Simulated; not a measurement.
# MoO6CoSr2, r2SCAN: a self-consistent calculation at fixed positions

Program: an electronic-structure code (development build), plane waves with its own PAW datasets. The cell is strained, with displaced atoms. It was generated, and needn't be a real material.

## Input

Lengths are in Å, energies in eV and positions fractional. Keys for the starting density, mixing and convergence are left out.

```yaml
crystal:
  lattice:
    - [0.006869, 4.080357, 4.084973]
    - [3.967385, 0.05298, 4.038862]
    - [3.916838, 3.983698, 0.103527]
  atoms:
    - { symbol: Mo, position: [0.008153, 0.003413, 0.971254] }
    - { symbol: O, position: [0.74815, 0.286318, 0.22988] }
    - { symbol: O, position: [0.26982, 0.745109, 0.261794] }
    - { symbol: O, position: [0.260335, 0.714424, 0.765571] }
    - { symbol: O, position: [0.724846, 0.299644, 0.740098] }
    - { symbol: O, position: [0.28862, 0.27536, 0.684843] }
    - { symbol: O, position: [0.759608, 0.788004, 0.230061] }
    - { symbol: Co, position: [0.483819, 0.464704, 0.523877] }
    - { symbol: Sr, position: [0.276407, 0.269946, 0.2301] }
    - { symbol: Sr, position: [0.735424, 0.778381, 0.751034] }
kpoints:
  mp_grid: { grid: [4, 4, 4], shift: [0.0, 0.0, 0.0] }
magnetization:
  spin_polarized: false
scf:
  occupations: { method: fermi_dirac }
  lower_state_search: "off"
hamiltonian:
  pseudopotentials: { kind: paw }
  xc: r2scan
basis:
  ecutwfc: 500
```

## Result

- Free energy: -20626.5578 eV per cell, -2062.6558 eV per atom (its zero depends on the PAW datasets)
- Energy extrapolated to zero smearing: -20626.4585 eV per cell
- Valence electrons: 87
- k-points at the start of the run: 36
- Spin: not polarised

Electrons near each atom are the smooth valence density's integral over a sphere (radii in Å: Mo 1.40, O 0.95, Co 1.39, Sr 1.40). The spheres may overlap, only waves up to 11 Å⁻¹ are summed, and the values aren't ionic charges.

| Atom | Electrons |
|---|---|
| Mo 1 | 12.92 |
| O 2 | 5.69 |
| O 3 | 5.66 |
| O 4 | 5.73 |
| O 5 | 5.71 |
| O 6 | 5.92 |
| O 7 | 5.71 |
| Co 8 | 18.57 |
| Sr 9 | 8.05 |
| Sr 10 | 8.01 |

Long-wave Fourier components of the smooth valence density, as the integral over the cell of the density times exp(-iG·r), in electrons:

| h k l | d, Å | Re | Im |
|---|---|---|---|
| 1 1 1 | 4.662 | -3.79 | -1.55 |
| 1 0 0 | 4.651 | -8.81 | -1.80 |
| 0 1 0 | 4.582 | -7.34 | -3.30 |
| 0 0 1 | 4.505 | -4.34 | 3.55 |
| 1 1 0 | 4.008 | 21.5 | 8.04 |
| 1 0 1 | 4.003 | 21.4 | 1.24 |
| 0 1 1 | 3.938 | 21.1 | 2.69 |
| 2 1 1 | 2.887 | 19.1 | 5.00 |
| 1 2 1 | 2.830 | 18.1 | 3.16 |
| 1 -1 0 | 2.824 | 19.4 | -1.40 |
| 1 1 2 | 2.792 | 18.2 | 4.40 |
| 1 0 -1 | 2.788 | 19.0 | 4.58 |
| 0 1 -1 | 2.781 | 18.3 | 6.07 |
| 2 2 1 | 2.445 | -7.09 | -4.45 |

This state isn't known to be the ground state. Spin polarisation was switched off, and a magnetic state may lie much lower.
